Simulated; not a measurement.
# S4In2Hg, LDA: a self-consistent calculation at fixed positions

Program: an electronic-structure code (development build), plane waves with its own PAW datasets. The cell is a known structure type with other elements put in, then strained and with its atoms displaced. It was generated, and needn't be a real material.

## Input

Lengths are in Å, energies in eV and positions fractional. Keys for the starting density, mixing and convergence are left out.

```yaml
crystal:
  lattice:
    - [0.045226, 5.470247, -0.103321]
    - [5.522818, 0.045226, -0.099318]
    - [2.883323, 2.861039, -5.567728]
  atoms:
    - { symbol: S, position: [0.370023, 0.44155, 0.718197] }
    - { symbol: S, position: [0.552393, 0.998467, 0.325747] }
    - { symbol: S, position: [0.939143, 0.917627, 0.709626] }
    - { symbol: S, position: [0.170601, 0.657163, 0.263301] }
    - { symbol: In, position: [0.790327, 0.25728, 0.470572] }
    - { symbol: Hg, position: [0.984924, 0.976508, 0.995704] }
    - { symbol: In, position: [0.49293, 0.53049, 0.99051] }
kpoints:
  mp_grid: { grid: [4, 4, 4], shift: [0.0, 0.0, 0.5] }
magnetization:
  spin_polarized: false
scf:
  occupations: { method: fermi_dirac, width: 0.0743 }
  lower_state_search: "off"
hamiltonian:
  pseudopotentials: { kind: paw }
  xc: lda
basis:
  ecutwfc: 420
```

## Result

- Free energy: -27916.3575 eV per cell, -3988.0511 eV per atom (its zero depends on the PAW datasets)
- Energy extrapolated to zero smearing: -27916.3569 eV per cell
- Valence electrons: 70
- k-points at the start of the run: 32
- Spin: not polarised

Electrons near each atom are the smooth valence density's integral over a sphere (radii in Å: S 1.32, In 1.40, Hg 1.40). The spheres may overlap, only waves up to 11 Å⁻¹ are summed, and the values aren't ionic charges.

| Atom | Electrons |
|---|---|
| S 1 | 5.21 |
| S 2 | 5.12 |
| S 3 | 5.51 |
| S 4 | 5.37 |
| In 5 | 11.55 |
| Hg 6 | 18.80 |
| In 7 | 11.53 |

Long-wave Fourier components of the smooth valence density, as the integral over the cell of the density times exp(-iG·r), in electrons:

| h k l | d, Å | Re | Im |
|---|---|---|---|
| 0 0 1 | 5.461 | 12.5 | -0.52 |
| 0 1 1 | 4.999 | 5.91 | 11.9 |
| 1 0 1 | 4.963 | 5.80 | -6.73 |
| 0 1 0 | 4.857 | 7.50 | -1.54 |
| 1 0 0 | 4.817 | 7.68 | 6.90 |
| 1 1 1 | 3.914 | 13.1 | 6.98 |
| 1 -1 0 | 3.854 | 14.5 | 5.78 |
| 1 1 2 | 3.263 | 27.4 | -7.03 |
| 1 -1 1 | 3.151 | 28.8 | 11.6 |
| 1 -1 -1 | 3.147 | 27.8 | -13.6 |
| 1 1 0 | 3.106 | 28.9 | 7.90 |
| 0 1 2 | 3.090 | 7.45 | -4.90 |
| 1 0 2 | 3.084 | 3.24 | 8.63 |
| 0 1 -1 | 2.990 | 3.85 | 11.3 |

This state isn't known to be the ground state.
